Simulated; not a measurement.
# Na2S2C6, HSE06: a self-consistent calculation at fixed positions

Program: an electronic-structure code (development build), plane waves with its own PAW datasets. The cell is a known structure type with other elements put in, at an estimated volume. It was generated, and needn't be a real material.

## Input

Lengths are in Å, energies in eV and positions fractional. Keys for the starting density, mixing and convergence are left out.

```yaml
crystal:
  lattice:
    - [2.556033, 4.427178, 0.0]
    - [-2.556033, 4.427178, 0.0]
    - [0.0, -2.951449, 5.12139]
  atoms:
    - { symbol: Na, position: [0.6391, 0.6391, 0.9173] }
    - { symbol: Na, position: [0.3609, 0.3609, 0.0827] }
    - { symbol: S, position: [0.83904, 0.83904, 0.51712] }
    - { symbol: S, position: [0.16096, 0.16096, 0.48288] }
    - { symbol: C, position: [0.8099, 0.0413, 0.2914] }
    - { symbol: C, position: [0.4402, 0.8099, 0.2914] }
    - { symbol: C, position: [0.0413, 0.4402, 0.2914] }
    - { symbol: C, position: [0.1901, 0.9587, 0.7086] }
    - { symbol: C, position: [0.5598, 0.1901, 0.7086] }
    - { symbol: C, position: [0.9587, 0.5598, 0.7086] }
kpoints:
  mp_grid: { grid: [3, 3, 2], shift: [0, 0, 0] }
magnetization:
  spin_polarized: false
scf:
  occupations: { method: cold, width: 0.0276 }
hamiltonian:
  pseudopotentials: { kind: paw }
  xc: hse06
basis:
  ecutwfc: 420
```

## Result

The hybrid ran on the mesh above. Its free energy and density were then corrected to a 4×4×4 mesh, by adding the change that a PBE run showed between the two meshes.

- Free energy: -6255.9062 eV per cell, -625.5906 eV per atom (its zero depends on the PAW datasets)
- Valence electrons: 54
- k-points at the start of the run: 10
- Spin: not polarised

Electrons near each atom are the smooth valence density's integral over a sphere (radii in Å: Na 1.40, S 1.32, C 1.06). The spheres may overlap, only waves up to 11 Å⁻¹ are summed, and the values aren't ionic charges.

| Atom | Electrons |
|---|---|
| Na 1 | 8.75 |
| Na 2 | 8.75 |
| S 3 | 6.41 |
| S 4 | 6.41 |
| C 5 | 3.56 |
| C 6 | 3.55 |
| C 7 | 3.55 |
| C 8 | 3.56 |
| C 9 | 3.55 |
| C 10 | 3.55 |

Long-wave Fourier components of the smooth valence density, as its integral over the cell times exp(-iG·r), in electrons:

| h k l | d, Å | Re | Im |
|---|---|---|---|
| 0 0 1 | 5.121 | 0.13 | 0.00 |
| 0 1 0 | 4.254 | -3.29 | 0.00 |
| 1 1 -1 | 4.254 | -3.32 | 0.00 |
| 1 0 0 | 4.254 | -3.31 | 0.00 |
| 0 1 -1 | 3.836 | -7.71 | 0.00 |
| 1 0 -1 | 3.836 | -7.73 | 0.00 |
| 1 1 0 | 3.836 | -7.72 | 0.00 |
| 0 1 1 | 2.901 | -14.2 | 0.00 |
| 1 0 1 | 2.901 | -14.2 | 0.00 |
| 1 1 -2 | 2.901 | -14.2 | 0.00 |
| 0 0 2 | 2.561 | 0.24 | 0.00 |
| 1 2 -1 | 2.556 | 10.9 | 0.00 |
| 1 -1 0 | 2.556 | 10.9 | 0.00 |
| 2 1 -1 | 2.556 | 10.9 | 0.00 |

This state isn't known to be the ground state.
